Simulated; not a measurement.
# As2Ce2, a composed functional: a self-consistent calculation at fixed positions

Program: an electronic-structure code (development build), plane waves with its own PAW datasets. The cell is a crystal's, with a point defect. It was generated, and needn't be a real material.

## Input

Lengths are in Å, energies in eV and positions fractional. Keys for the starting density, mixing and convergence are left out.

```yaml
crystal:
  lattice:
    - [-2.964322, 6.272937, 3.30807]
    - [3.043825, 0.166414, 3.054745]
    - [3.1066, 3.155788, 0.103638]
  atoms:
    - { symbol: As, position: [0.952193, 0.037143, 0.981203] }
    - { symbol: Ce, position: [0.480387, 0.515305, 0.982695] }
    - { symbol: As, position: [0.219751, 0.71647, 0.501899] }
    - { symbol: Ce, position: [0.80683, 0.247512, 0.502729] }
kpoints:
  mp_grid: { grid: [3, 5, 5], shift: [0.0, 0.5, 0.0] }
magnetization:
  spin_polarized: false
scf:
  occupations: { method: fermi_dirac, width: 0.0109 }
  lower_state_search: "off"
hamiltonian:
  pseudopotentials: { kind: paw }
  xc: { exchange: rpbe, correlation: pbe }
basis:
  ecutwfc: 420
```

## Result

- Free energy: -22894.5250 eV per cell, -5723.6313 eV per atom (its zero depends on the PAW datasets)
- Energy extrapolated to zero smearing: -22894.5228 eV per cell
- Valence electrons: 54
- k-points at the start of the run: 38
- Spin: not polarised

Electrons near each atom are the smooth valence density's integral over a sphere (radii in Å: As 1.40, Ce 1.40). The spheres may overlap, only waves up to 11 Å⁻¹ are summed, and the values aren't ionic charges.

| Atom | Electrons |
|---|---|
| As 1 | 14.25 |
| Ce 2 | 9.33 |
| As 3 | 13.86 |
| Ce 4 | 9.60 |

Long-wave Fourier components of the smooth valence density, as its integral over the cell times exp(-iG·r), in electrons:

| h k l | d, Å | Re | Im |
|---|---|---|---|
| 1 0 0 | 7.212 | 9.51 | -1.43 |
| 0 1 1 | 3.738 | 7.53 | -6.39 |
| 1 0 1 | 3.688 | 0.18 | 8.73 |
| 1 1 1 | 3.667 | 0.94 | 0.80 |
| 2 0 0 | 3.606 | -0.02 | 7.77 |
| 0 1 0 | 3.602 | 2.85 | 2.99 |
| 0 0 1 | 3.509 | -0.10 | 2.17 |
| 1 -1 0 | 3.414 | -1.30 | 9.09 |
| 2 0 1 | 3.097 | 25.3 | 8.94 |
| 1 1 0 | 3.060 | 28.7 | 3.23 |
| 1 -1 -1 | 3.054 | 28.5 | 2.89 |
| 2 1 1 | 2.941 | -3.81 | 8.63 |
| 1 0 -1 | 2.802 | 2.20 | 7.29 |
| 2 -1 0 | 2.742 | -1.49 | 12.1 |

This state isn't known to be the ground state.
